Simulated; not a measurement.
# NCSAsH6, a composed functional: a self-consistent calculation at fixed positions

Program: an electronic-structure code (development build), plane waves with its own PAW datasets. The system is an isolated atom, molecule or cluster in a periodic box.

## Input

Lengths are in Å, energies in eV and positions fractional. Keys for the starting density, mixing and convergence are left out.

```yaml
crystal:
  lattice:
    - [13.809337, 0.0, 0.0]
    - [0.0, 14.522816, 0.0]
    - [0.0, 0.0, 14.735464]
  atoms:
    - { symbol: "N", position: [0.482964417, 0.52413746, 0.519540443] }
    - { symbol: C, position: [0.466431289, 0.4341239, 0.578876002] }
    - { symbol: S, position: [0.490514689, 0.617978855, 0.594344112] }
    - { symbol: As, position: [0.603304877, 0.510560081, 0.46439155] }
    - { symbol: H, position: [0.462113981, 0.376609923, 0.539656316] }
    - { symbol: H, position: [0.53348166, 0.429601468, 0.628824971] }
    - { symbol: H, position: [0.397407482, 0.442460566, 0.610504688] }
    - { symbol: H, position: [0.396068, 0.623390077, 0.615469664] }
    - { symbol: H, position: [0.560685851, 0.482444709, 0.371175029] }
    - { symbol: H, position: [0.603932, 0.616909463, 0.440763325] }
kpoints:
  mp_grid: { grid: [1, 1, 1], shift: [0.0, 0.0, 0.0] }
magnetization:
  spin_polarized: false
scf:
  occupations: { method: fermi_dirac }
  lower_state_search: "off"
hamiltonian:
  pseudopotentials: { kind: paw }
  xc:
    exchange: { pbe: { weight: 1.0, kappa: 0.652, mu: 0.1433 } }
    correlation: pbe
basis:
  ecutwfc: 420
```

## Result

- Free energy: -6419.0414 eV per cell, -641.9041 eV per atom (its zero depends on the PAW datasets)
- Energy extrapolated to zero smearing: -6419.0414 eV per cell
- Valence electrons: 36
- k-points at the start of the run: 1
- Spin: not polarised

Electrons near each atom are the smooth valence density's integral over a sphere (radii in Å: N 1.02, C 1.06, S 1.32, As 1.40, H 0.66). The spheres may overlap, only waves up to 11 Å⁻¹ are summed, and the values aren't ionic charges.

| Atom | Electrons |
|---|---|
| N 1 | 5.08 |
| C 2 | 4.52 |
| S 3 | 5.72 |
| As 4 | 14.54 |
| H 5 | 0.97 |
| H 6 | 0.76 |
| H 7 | 0.90 |
| H 8 | 0.76 |
| H 9 | 0.68 |
| H 10 | 0.65 |

Long-wave Fourier components of the smooth valence density, as its integral over the cell times exp(-iG·r), in electrons:

| h k l | d, Å | Re | Im |
|---|---|---|---|
| 0 0 1 | 14.736 | -32.1 | 3.57 |
| 0 1 0 | 14.523 | -32.2 | 3.92 |
| 1 0 0 | 13.809 | -31.3 | 6.96 |
| 0 1 1 | 10.344 | 28.2 | -5.57 |
| 0 1 -1 | 10.344 | 29.9 | -1.11 |
| 1 0 1 | 10.076 | 31.4 | -10.7 |
| 1 0 -1 | 10.076 | 24.2 | -2.92 |
| 1 1 0 | 10.007 | 27.1 | -10.5 |
| 1 -1 0 | 10.007 | 28.7 | -3.58 |
| 1 1 1 | 8.279 | -26.5 | 12.7 |
| 1 1 -1 | 8.279 | -21.7 | 6.82 |
| 1 -1 1 | 8.279 | -29.9 | 6.20 |
| 1 -1 -1 | 8.279 | -21.7 | 1.65 |
| 0 0 2 | 7.368 | 22.7 | -4.57 |

This state isn't known to be the ground state.
